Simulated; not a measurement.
# Ir6Hf2, BLYP: a self-consistent calculation at fixed positions

Program: an electronic-structure code (development build), plane waves with its own PAW datasets. The cell is strained, with displaced atoms. It was generated, and needn't be a real material.

## Input

Lengths are in Å, energies in eV and positions fractional. Keys for the starting density, mixing and convergence are left out.

```yaml
crystal:
  lattice:
    - [8.297026, 0.144818, 0.124268]
    - [0.072409, 3.962153, 0.017074]
    - [0.062134, 0.017074, 4.022305]
  atoms:
    - { symbol: Ir, position: [0.993139, 0.529557, 0.504343] }
    - { symbol: Ir, position: [0.498481, 0.537996, 0.531711] }
    - { symbol: Ir, position: [0.247021, 0.067648, 0.487356] }
    - { symbol: Ir, position: [0.746463, 0.020843, 0.523925] }
    - { symbol: Ir, position: [0.261174, 0.514328, 0.987046] }
    - { symbol: Ir, position: [0.751409, 0.497628, 0.016339] }
    - { symbol: Hf, position: [0.97904, 0.020994, 0.003769] }
    - { symbol: Hf, position: [0.501274, 0.980679, 0.972316] }
kpoints:
  mp_grid: { grid: [2, 5, 5], shift: [0.5, 0.5, 0.5] }
magnetization:
  spin_polarized: false
scf:
  occupations: { method: gaussian, width: 0.0308 }
  lower_state_search: "off"
hamiltonian:
  pseudopotentials: { kind: paw }
  xc: blyp
basis:
  ecutwfc: 420
```

## Result

- Free energy: -103259.6599 eV per cell, -12907.4575 eV per atom (its zero depends on the PAW datasets)
- Energy extrapolated to zero smearing: -103259.6572 eV per cell
- Valence electrons: 154
- k-points at the start of the run: 25
- Spin: not polarised

Electrons near each atom are the smooth valence density's integral over a sphere (radii in Å: Ir 1.40, Hf 1.40). The spheres may overlap, only waves up to 11 Å⁻¹ are summed, and the values aren't ionic charges.

| Atom | Electrons |
|---|---|
| Ir 1 | 16.02 |
| Ir 2 | 16.12 |
| Ir 3 | 15.96 |
| Ir 4 | 16.09 |
| Ir 5 | 16.00 |
| Ir 6 | 16.10 |
| Hf 7 | 24.16 |
| Hf 8 | 24.28 |

Long-wave Fourier components of the smooth valence density, as its integral over the cell times exp(-iG·r), in electrons:

| h k l | d, Å | Re | Im |
|---|---|---|---|
| 1 0 0 | 8.290 | -1.25 | 3.97 |
| 2 0 0 | 4.145 | 15.3 | 7.38 |
| 0 0 1 | 4.021 | 15.8 | 6.52 |
| 0 1 0 | 3.960 | 14.8 | -0.74 |
| 1 0 1 | 3.661 | -1.31 | -3.60 |
| 1 1 0 | 3.624 | -1.49 | -2.49 |
| 1 0 -1 | 3.576 | -0.29 | 8.34 |
| 1 -1 0 | 3.525 | 2.08 | 8.68 |
| 2 0 1 | 2.931 | 14.2 | 9.88 |
| 2 1 0 | 2.916 | 15.3 | 9.44 |
| 2 0 -1 | 2.844 | 14.0 | 1.18 |
| 0 1 1 | 2.833 | 13.6 | 3.02 |
| 2 -1 0 | 2.814 | 14.9 | -7.38 |
| 0 1 -1 | 2.811 | 15.7 | 0.29 |

This state isn't known to be the ground state.
